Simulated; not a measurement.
# FeCl3Rb, PBEsol +U with spin-orbit coupling: a self-consistent calculation at fixed positions

Program: an electronic-structure code (development build), plane waves with its own PAW datasets. The cell is a known structure type with other elements put in, at an estimated volume. It was generated, and needn't be a real material.

## Input

Lengths are in Å, energies in eV and positions fractional. Keys for the starting density, mixing and convergence are left out.

```yaml
crystal:
  lattice:
    - [5.11523554, 0.0, 0.0]
    - [0.0, 5.11523554, 0.0]
    - [0.0, 0.0, 5.11523554]
  atoms:
    - { symbol: Fe, position: [0.0, 0.0, 0.0] }
    - { symbol: Cl, position: [0.5, 0.0, 0.0] }
    - { symbol: Cl, position: [0.0, 0.5, 0.0] }
    - { symbol: Cl, position: [0.0, 0.0, 0.5] }
    - { symbol: Rb, position: [0.5, 0.5, 0.5] }
kpoints:
  mp_grid: { grid: [4, 4, 4], shift: [0.5, 0.5, 0.5] }
magnetization:
  noncollinear: true
  spin_orbit: true
scf:
  occupations: { method: fermi_dirac }
hamiltonian:
  pseudopotentials: { kind: paw_fr }
  xc: pbesol
  hubbard:
    projectors: all-electron-ortho-atomic
    sites: [{ species: Fe, l: d, u: 7.15, j: 0.72 }]
basis:
  ecutwfc: 420
```

## Result

- Free energy: -10851.0404 eV per cell, -2170.2081 eV per atom (its zero depends on the PAW datasets)
- Energy extrapolated to zero smearing: -10851.0404 eV per cell
- Valence electrons: 46
- k-points at the start of the run: 32 (the crystal's symmetry wasn't imposed)
- Spin: spinor wavefunctions, with every site's spin moment under 0.01 μB

Electrons near each atom are the smooth valence density's integral over a sphere (radii in Å: Fe 1.40, Cl 1.28, Rb 1.40). The spheres may overlap, only waves up to 11 Å⁻¹ are summed, and the values aren't ionic charges.

| Atom | Electrons |
|---|---|
| Fe 1 | 14.86 |
| Cl 2 | 6.20 |
| Cl 3 | 6.20 |
| Cl 4 | 6.20 |
| Rb 5 | 7.44 |

Eigenvalues of the Hubbard occupation matrices (spin and orbital together):

- Fe 1 3d: 0.08 0.08 0.09 0.09 1.00 1.00 1.00 1.00 1.00 1.00

Long-wave Fourier components of the smooth valence density, as its integral over the cell times exp(-iG·r), in electrons:

| h k l | d, Å | Re | Im |
|---|---|---|---|
| 0 0 1 | 5.115 | 12.8 | 0.00 |
| 0 1 0 | 5.115 | 12.8 | 0.00 |
| 1 0 0 | 5.115 | 12.8 | 0.00 |
| 0 1 1 | 3.617 | 12.9 | 0.00 |
| 0 1 -1 | 3.617 | 12.9 | 0.00 |
| 1 0 1 | 3.617 | 12.9 | 0.00 |
| 1 0 -1 | 3.617 | 12.9 | 0.00 |
| 1 1 0 | 3.617 | 12.9 | 0.00 |
| 1 -1 0 | 3.617 | 12.9 | 0.00 |
| 1 1 1 | 2.953 | -3.21 | 0.00 |
| 1 1 -1 | 2.953 | -3.22 | 0.00 |
| 1 -1 1 | 2.953 | -3.22 | 0.00 |
| 1 -1 -1 | 2.953 | -3.22 | 0.00 |
| 0 0 2 | 2.558 | 21.5 | 0.00 |

A later search on this cell and these settings reached a state 508 meV per atom lower, so the state above isn't the ground state.
